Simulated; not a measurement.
# YAg, HSE06 with spin-orbit coupling: a self-consistent calculation at fixed positions

Program: an electronic-structure code (development build), plane waves with its own PAW datasets. The cell is a crystal's, with a point defect. It was generated, and needn't be a real material.

## Input

Lengths are in Å, energies in eV and positions fractional. Keys for the starting density, mixing and convergence are left out.

```yaml
crystal:
  lattice:
    - [3.562007, 0.060989, -0.005477]
    - [0.060989, 3.582185, 0.006963]
    - [-0.005477, 0.006963, 3.517852]
  atoms:
    - { symbol: "Y", position: [0.992003, 0.001403, 0.003433] }
    - { symbol: Ag, position: [0.520815, 0.544174, 0.48627] }
kpoints:
  mp_grid: { grid: [3, 3, 3], shift: [0, 0, 0] }
magnetization:
  noncollinear: true
  spin_orbit: true
scf:
  occupations: { method: gaussian, width: 0.0214 }
hamiltonian:
  pseudopotentials: { kind: paw_fr }
  xc: hse06
basis:
  ecutwfc: 420
```

## Result

The hybrid ran on the mesh above. Its free energy and density were then corrected to a 5×5×5 mesh, by adding the change that a PBE run showed between the two meshes.

- Free energy: -11443.4402 eV per cell, -5721.7201 eV per atom (its zero depends on the PAW datasets)
- Valence electrons: 30
- k-points at the start of the run: 14
- Spin: spinor wavefunctions, with every site's spin moment under 0.01 μB

Electrons near each atom are the smooth valence density's integral over a sphere (radii in Å: Y 1.40, Ag 1.40). The spheres may overlap, only waves up to 11 Å⁻¹ are summed, and the values aren't ionic charges.

| Atom | Electrons |
|---|---|
| Y 1 | 8.87 |
| Ag 2 | 18.24 |

Long-wave Fourier components of the smooth valence density, as the integral over the cell of the density times exp(-iG·r), in electrons:

| h k l | d, Å | Re | Im |
|---|---|---|---|
| 0 1 0 | 3.581 | -7.40 | 3.85 |
| 1 0 0 | 3.560 | -7.82 | 2.16 |
| 0 0 1 | 3.518 | -7.86 | -1.35 |
| 1 1 0 | 2.569 | 14.4 | -4.23 |
| 0 1 1 | 2.514 | 14.8 | -2.19 |
| 1 0 -1 | 2.506 | 14.7 | -2.04 |
| 0 1 -1 | 2.504 | 14.2 | -3.81 |
| 1 0 1 | 2.498 | 14.9 | -0.36 |
| 1 -1 0 | 2.483 | 14.7 | 1.81 |
| 1 1 1 | 2.075 | -5.12 | 2.82 |
| 1 1 -1 | 2.074 | -4.52 | 4.32 |
| 1 -1 -1 | 2.033 | -5.44 | -0.27 |
| 1 -1 1 | 2.024 | -5.21 | -1.83 |
| 0 2 0 | 1.790 | 8.15 | -3.77 |

A later search on this cell and these settings reached a state 16 meV per atom lower, so the state above isn't the ground state.
